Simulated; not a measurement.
# Cr2Cl4, a composed functional: a self-consistent calculation at fixed positions

Program: an electronic-structure code (development build), plane waves with its own PAW datasets. The cell is a slab in vacuum. It was generated, and needn't be a real material.

## Input

Lengths are in Å, energies in eV and positions fractional. Keys for the starting density, mixing and convergence are left out.

```yaml
crystal:
  lattice:
    - [6.751764, 0.0, 0.0]
    - [0.057394, 3.539674, 0.0]
    - [0.0, 0.0, 15.595136]
  atoms:
    - { symbol: Cr, position: [0.973666, 0.0452, 0.346131] }
    - { symbol: Cr, position: [0.474551, 0.473577, 0.139229] }
    - { symbol: Cl, position: [0.369561, 0.915327, 0.055553] }
    - { symbol: Cl, position: [0.630771, 0.95702, 0.244108] }
    - { symbol: Cl, position: [0.140966, 0.455876, 0.26718] }
    - { symbol: Cl, position: [0.879043, 0.589634, 0.043654] }
kpoints:
  mp_grid: { grid: [3, 5, 1], shift: [0.5, 0.5, 0.0] }
magnetization:
  spin_polarized: false
scf:
  occupations: { method: fermi_dirac }
  lower_state_search: "off"
hamiltonian:
  pseudopotentials: { kind: paw }
  xc: { exchange: r2scan, correlation: pbe }
basis:
  ecutwfc: 500
```

## Result

- Free energy: -11095.9916 eV per cell, -1849.3319 eV per atom (its zero depends on the PAW datasets)
- Energy extrapolated to zero smearing: -11095.8445 eV per cell
- Valence electrons: 56
- k-points at the start of the run: 8
- Spin: not polarised

Electrons near each atom are the smooth valence density's integral over a sphere (radii in Å: Cr 1.40, Cl 1.28). The spheres may overlap, only waves up to 11 Å⁻¹ are summed, and the values aren't ionic charges.

| Atom | Electrons |
|---|---|
| Cr 1 | 12.83 |
| Cr 2 | 12.91 |
| Cl 3 | 6.29 |
| Cl 4 | 6.21 |
| Cl 5 | 6.25 |
| Cl 6 | 6.04 |

Long-wave Fourier components of the smooth valence density, as the integral over the cell of the density times exp(-iG·r), in electrons:

| h k l | d, Å | Re | Im |
|---|---|---|---|
| 0 0 1 | 15.595 | 13.8 | -39.5 |
| 0 0 2 | 7.798 | -9.14 | -7.14 |
| 1 0 0 | 6.751 | 0.14 | -0.27 |
| 1 0 1 | 6.195 | -15.1 | -1.86 |
| 1 0 -1 | 6.195 | -14.3 | -1.45 |
| 0 0 3 | 5.198 | 9.14 | -6.64 |
| 1 0 2 | 5.104 | -4.04 | 23.5 |
| 1 0 -2 | 5.104 | 1.79 | -23.4 |
| 1 0 3 | 4.119 | 20.8 | 4.81 |
| 1 0 -3 | 4.119 | 23.0 | -0.46 |
| 0 0 4 | 3.899 | -6.26 | -13.7 |
| 0 1 0 | 3.540 | -0.12 | -0.09 |
| 0 1 1 | 3.452 | -13.4 | 4.16 |
| 0 1 -1 | 3.452 | -8.92 | 5.68 |

This state isn't known to be the ground state. Spin polarisation was switched off, and a magnetic state may lie much lower.
